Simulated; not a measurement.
# HoRh3B, r2SCAN: a self-consistent calculation at fixed positions

Program: an electronic-structure code (development build), plane waves with its own PAW datasets. The cell matches entry 1511185 of the Crystallography Open Database, at 1.000 times its volume per atom.

## Input

Lengths are in Å, energies in eV and positions fractional. Keys for the starting density, mixing and convergence are left out.

```yaml
crystal:
  lattice:
    - [4.160018, 0.0, 0.0]
    - [0.0, 4.160018, 0.0]
    - [0.0, 0.0, 4.160018]
  atoms:
    - { symbol: Ho, position: [0.0, 0.0, 0.0] }
    - { symbol: Rh, position: [0.0, 0.5, 0.5] }
    - { symbol: Rh, position: [0.5, 0.0, 0.5] }
    - { symbol: Rh, position: [0.5, 0.5, 0.0] }
    - { symbol: B, position: [0.5, 0.5, 0.5] }
kpoints:
  mp_grid: { grid: [4, 4, 4], shift: [0.0, 0.0, 0.0] }
magnetization:
  spin_polarized: false
scf:
  occupations: { method: methfessel_paxton, width: 0.0569 }
hamiltonian:
  pseudopotentials: { kind: paw }
  xc: r2scan
basis:
  ecutwfc: 500
```

## Result

- Free energy: -30733.6833 eV per cell, -6146.7367 eV per atom (its zero depends on the PAW datasets)
- Energy extrapolated to zero smearing: -30733.6812 eV per cell
- Valence electrons: 75
- k-points at the start of the run: 36 (the crystal's symmetry wasn't imposed)
- Spin: not polarised

Electrons near each atom are the smooth valence density's integral over a sphere (radii in Å: Ho 1.40, Rh 1.40, B 1.15). The spheres may overlap, only waves up to 11 Å⁻¹ are summed, and the values aren't ionic charges.

| Atom | Electrons |
|---|---|
| Ho 1 | 19.02 |
| Rh 2 | 16.53 |
| Rh 3 | 16.53 |
| Rh 4 | 16.53 |
| B 5 | 3.49 |

Long-wave Fourier components of the smooth valence density, as its integral over the cell times exp(-iG·r), in electrons:

| h k l | d, Å | Re | Im |
|---|---|---|---|
| 0 0 1 | 4.160 | 1.03 | 0.00 |
| 0 1 0 | 4.160 | 1.03 | 0.00 |
| 1 0 0 | 4.160 | 1.03 | 0.00 |
| 0 1 1 | 2.942 | 4.06 | 0.00 |
| 0 1 -1 | 2.942 | 4.06 | 0.00 |
| 1 0 1 | 2.942 | 4.06 | 0.00 |
| 1 0 -1 | 2.942 | 4.06 | 0.00 |
| 1 1 0 | 2.942 | 4.06 | 0.00 |
| 1 -1 0 | 2.942 | 4.06 | 0.00 |
| 1 1 1 | 2.402 | 36.1 | 0.00 |
| 1 1 -1 | 2.402 | 36.1 | 0.00 |
| 1 -1 1 | 2.402 | 36.1 | 0.00 |
| 1 -1 -1 | 2.402 | 36.1 | 0.00 |
| 0 0 2 | 2.080 | 31.5 | 0.00 |

This state isn't known to be the ground state.
